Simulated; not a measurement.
# Au2Y2Cd2, HSE06: a self-consistent calculation at fixed positions

Program: an electronic-structure code (development build), plane waves with its own PAW datasets. The cell is a known structure type with other elements put in, at an estimated volume. It was generated, and needn't be a real material.

## Input

Lengths are in Å, energies in eV and positions fractional. Keys for the starting density, mixing and convergence are left out.

```yaml
crystal:
  lattice:
    - [2.239005, 3.878068, 0.0]
    - [-2.239005, 3.878068, 0.0]
    - [0.0, 0.0, 7.572563]
  atoms:
    - { symbol: Au, position: [0.3333, 0.3334, 0.25] }
    - { symbol: Au, position: [0.6666, 0.6667, 0.75] }
    - { symbol: "Y", position: [0.0, 0.0, 0.0] }
    - { symbol: "Y", position: [0.0, 0.0, 0.5] }
    - { symbol: Cd, position: [0.3333, 0.3334, 0.75] }
    - { symbol: Cd, position: [0.6666, 0.6667, 0.25] }
kpoints:
  mp_grid: { grid: [3, 3, 1], shift: [0, 0, 0] }
magnetization:
  spin_polarized: false
scf:
  occupations: { method: fermi_dirac, width: 0.0143 }
hamiltonian:
  pseudopotentials: { kind: paw }
  xc: hse06
basis:
  ecutwfc: 420
```

## Result

The hybrid ran on the mesh above. Its free energy and density were then corrected to a 5×5×3 mesh, by adding the change that a PBE run showed between the two meshes.

- Free energy: -50526.0701 eV per cell, -8421.0117 eV per atom (its zero depends on the PAW datasets)
- Valence electrons: 100
- k-points at the start of the run: 4
- Spin: not polarised

Electrons near each atom are the smooth valence density's integral over a sphere (radii in Å: Au 1.40, Y 1.40, Cd 1.40). The spheres may overlap, only waves up to 11 Å⁻¹ are summed, and the values aren't ionic charges.

| Atom | Electrons |
|---|---|
| Au 1 | 18.07 |
| Au 2 | 18.07 |
| Y 3 | 8.74 |
| Y 4 | 8.74 |
| Cd 5 | 19.11 |
| Cd 6 | 19.11 |

Long-wave Fourier components of the smooth valence density, as its integral over the cell times exp(-iG·r), in electrons:

| h k l | d, Å | Re | Im |
|---|---|---|---|
| 1 0 0 | 3.878 | -16.3 | -0.01 |
| 0 1 0 | 3.878 | -16.3 | 0.01 |
| 1 1 0 | 3.878 | -16.3 | 0.00 |
| 0 0 2 | 3.786 | -45.6 | 0.00 |
| 1 0 1 | 3.452 | 2.70 | 0.00 |
| 1 0 -1 | 3.452 | -2.70 | 0.00 |
| 0 1 1 | 3.452 | 2.70 | 0.00 |
| 0 1 -1 | 3.452 | -2.70 | 0.00 |
| 1 1 1 | 3.452 | -2.70 | 0.00 |
| 1 1 -1 | 3.452 | 2.70 | 0.00 |
| 0 1 2 | 2.709 | 32.2 | -0.01 |
| 0 1 -2 | 2.709 | 32.2 | -0.01 |
| 1 0 2 | 2.709 | 32.2 | 0.01 |
| 1 0 -2 | 2.709 | 32.2 | 0.01 |

This state isn't known to be the ground state.
